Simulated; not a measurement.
# Tl2Ca4Br2F6, PBE: a self-consistent calculation at fixed positions

Program: an electronic-structure code (development build), plane waves with its own PAW datasets. The cell is disordered. It was generated, and needn't be a real material.

## Input

Lengths are in Å, energies in eV and positions fractional. Keys for the starting density, mixing and convergence are left out.

```yaml
crystal:
  lattice:
    - [6.419661, -0.032233, -0.344581]
    - [0.479673, 7.278634, 0.385991]
    - [-0.275449, -0.033095, 5.903947]
  atoms:
    - { symbol: Tl, position: [0.246279, 0.21756, 0.798899] }
    - { symbol: Tl, position: [0.442069, 0.702585, 0.847786] }
    - { symbol: Ca, position: [0.531798, 0.414656, 0.477825] }
    - { symbol: Ca, position: [0.8089, 0.986976, 0.570449] }
    - { symbol: Ca, position: [0.703865, 0.189466, 0.045577] }
    - { symbol: Ca, position: [0.068562, 0.624683, 0.193332] }
    - { symbol: Br, position: [0.471605, 0.806733, 0.299887] }
    - { symbol: Br, position: [0.138291, 0.025424, 0.175479] }
    - { symbol: F, position: [0.887191, 0.31315, 0.706207] }
    - { symbol: F, position: [0.726458, 0.830929, 0.069825] }
    - { symbol: F, position: [0.3928, 0.971391, 0.59491] }
    - { symbol: F, position: [0.1139, 0.744165, 0.631147] }
    - { symbol: F, position: [0.04247, 0.354943, 0.4755] }
    - { symbol: F, position: [0.687131, 0.536779, 0.116818] }
kpoints:
  mp_grid: { grid: [3, 3, 3], shift: [0.5, 0.5, 0.0] }
magnetization:
  spin_polarized: false
scf:
  occupations: { method: fermi_dirac }
  lower_state_search: "off"
hamiltonian:
  pseudopotentials: { kind: paw }
  xc: pbe
basis:
  ecutwfc: 420
```

## Result

- Free energy: -40576.9254 eV per cell, -2898.3518 eV per atom (its zero depends on the PAW datasets)
- Energy extrapolated to zero smearing: -40576.8562 eV per cell
- Valence electrons: 122
- k-points at the start of the run: 14
- Spin: not polarised

Electrons near each atom are the smooth valence density's integral over a sphere (radii in Å: Tl 1.40, Ca 1.40, Br 1.40, F 0.96). The spheres may overlap, only waves up to 11 Å⁻¹ are summed, and the values aren't ionic charges.

| Atom | Electrons |
|---|---|
| Tl 1 | 11.31 |
| Tl 2 | 11.32 |
| Ca 3 | 8.40 |
| Ca 4 | 8.34 |
| Ca 5 | 8.42 |
| Ca 6 | 8.30 |
| Br 7 | 6.32 |
| Br 8 | 6.19 |
| F 9 | 6.70 |
| F 10 | 6.70 |
| F 11 | 6.69 |
| F 12 | 6.66 |
| F 13 | 6.69 |
| F 14 | 6.70 |

Long-wave Fourier components of the smooth valence density, as its integral over the cell times exp(-iG·r), in electrons:

| h k l | d, Å | Re | Im |
|---|---|---|---|
| 0 1 0 | 7.283 | 1.59 | 2.58 |
| 1 0 0 | 6.384 | -4.31 | 0.39 |
| 0 0 1 | 5.873 | -2.04 | 7.75 |
| 1 1 0 | 4.957 | 2.59 | -11.8 |
| 0 1 1 | 4.689 | 8.88 | 12.6 |
| 1 -1 0 | 4.659 | -4.89 | 8.48 |
| 1 0 -1 | 4.563 | -18.5 | 11.0 |
| 0 1 -1 | 4.464 | -11.1 | 0.51 |
| 1 0 1 | 4.117 | 5.32 | 6.54 |
| 1 1 -1 | 3.876 | -7.21 | -4.06 |
| 1 -1 -1 | 3.857 | 14.9 | 0.07 |
| 1 1 1 | 3.706 | 4.49 | -2.61 |
| 0 2 0 | 3.642 | -13.0 | 3.18 |
| 1 -1 1 | 3.473 | -1.03 | -0.98 |

This state isn't known to be the ground state.
